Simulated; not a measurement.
# Eu2Cu2O6, PBE: a self-consistent calculation at fixed positions

Program: an electronic-structure code (development build), plane waves with its own PAW datasets. The cell is a known structure type with other elements put in, then strained and with its atoms displaced. It was generated, and needn't be a real material.

## Input

Lengths are in Å, energies in eV and positions fractional. Keys for the starting density, mixing and convergence are left out.

```yaml
crystal:
  lattice:
    - [2.772228, 1.700549, 4.425176]
    - [-2.76901, 1.562323, 4.472976]
    - [-0.118098, -3.297542, 4.461569]
  atoms:
    - { symbol: Eu, position: [0.27483, 0.228448, 0.267901] }
    - { symbol: Eu, position: [0.727578, 0.740462, 0.747442] }
    - { symbol: Cu, position: [0.996086, 0.016191, 0.979501] }
    - { symbol: Cu, position: [0.511011, 0.493141, 0.50441] }
    - { symbol: O, position: [0.804875, 0.710182, 0.228192] }
    - { symbol: O, position: [0.206648, 0.835625, 0.717867] }
    - { symbol: O, position: [0.722909, 0.238515, 0.798929] }
    - { symbol: O, position: [0.189197, 0.303287, 0.753299] }
    - { symbol: O, position: [0.741492, 0.235619, 0.296172] }
    - { symbol: O, position: [0.259722, 0.728293, 0.251255] }
kpoints:
  mp_grid: { grid: [4, 4, 4], shift: [0.5, 0.5, 0.0] }
magnetization:
  spin_polarized: false
scf:
  occupations: { method: fermi_dirac }
  lower_state_search: "off"
hamiltonian:
  pseudopotentials: { kind: paw }
  xc: pbe
basis:
  ecutwfc: 420
```

## Result

- Free energy: -34175.7543 eV per cell, -3417.5754 eV per atom (its zero depends on the PAW datasets)
- Energy extrapolated to zero smearing: -34175.0023 eV per cell
- Valence electrons: 108
- k-points at the start of the run: 32
- Spin: not polarised

Electrons near each atom are the smooth valence density's integral over a sphere (radii in Å: Eu 1.40, Cu 1.40, O 0.95). The spheres may overlap, only waves up to 11 Å⁻¹ are summed, and the values aren't ionic charges.

| Atom | Electrons |
|---|---|
| Eu 1 | 14.53 |
| Eu 2 | 14.51 |
| Cu 3 | 19.94 |
| Cu 4 | 19.26 |
| O 5 | 5.56 |
| O 6 | 5.62 |
| O 7 | 5.67 |
| O 8 | 5.60 |
| O 9 | 5.59 |
| O 10 | 5.57 |

Long-wave Fourier components of the smooth valence density, as its integral over the cell times exp(-iG·r), in electrons:

| h k l | d, Å | Re | Im |
|---|---|---|---|
| 0 0 1 | 4.627 | -2.01 | 2.55 |
| 1 0 0 | 4.599 | -0.01 | 1.77 |
| 0 1 0 | 4.474 | 0.62 | -2.92 |
| 1 1 1 | 4.453 | 4.52 | 1.94 |
| 0 1 1 | 4.000 | 18.2 | 1.82 |
| 1 1 0 | 3.955 | 18.4 | -2.49 |
| 1 0 1 | 3.836 | 17.9 | 5.07 |
| 1 0 -1 | 2.887 | 38.4 | -1.00 |
| 1 1 2 | 2.770 | 36.8 | 4.52 |
| 1 -1 0 | 2.768 | 36.0 | -3.76 |
| 0 1 -1 | 2.765 | 35.4 | -2.24 |
| 1 2 1 | 2.744 | 37.4 | 5.15 |
| 2 1 1 | 2.743 | 36.1 | -0.52 |
| 0 1 2 | 2.437 | 8.24 | 1.48 |

This state isn't known to be the ground state.
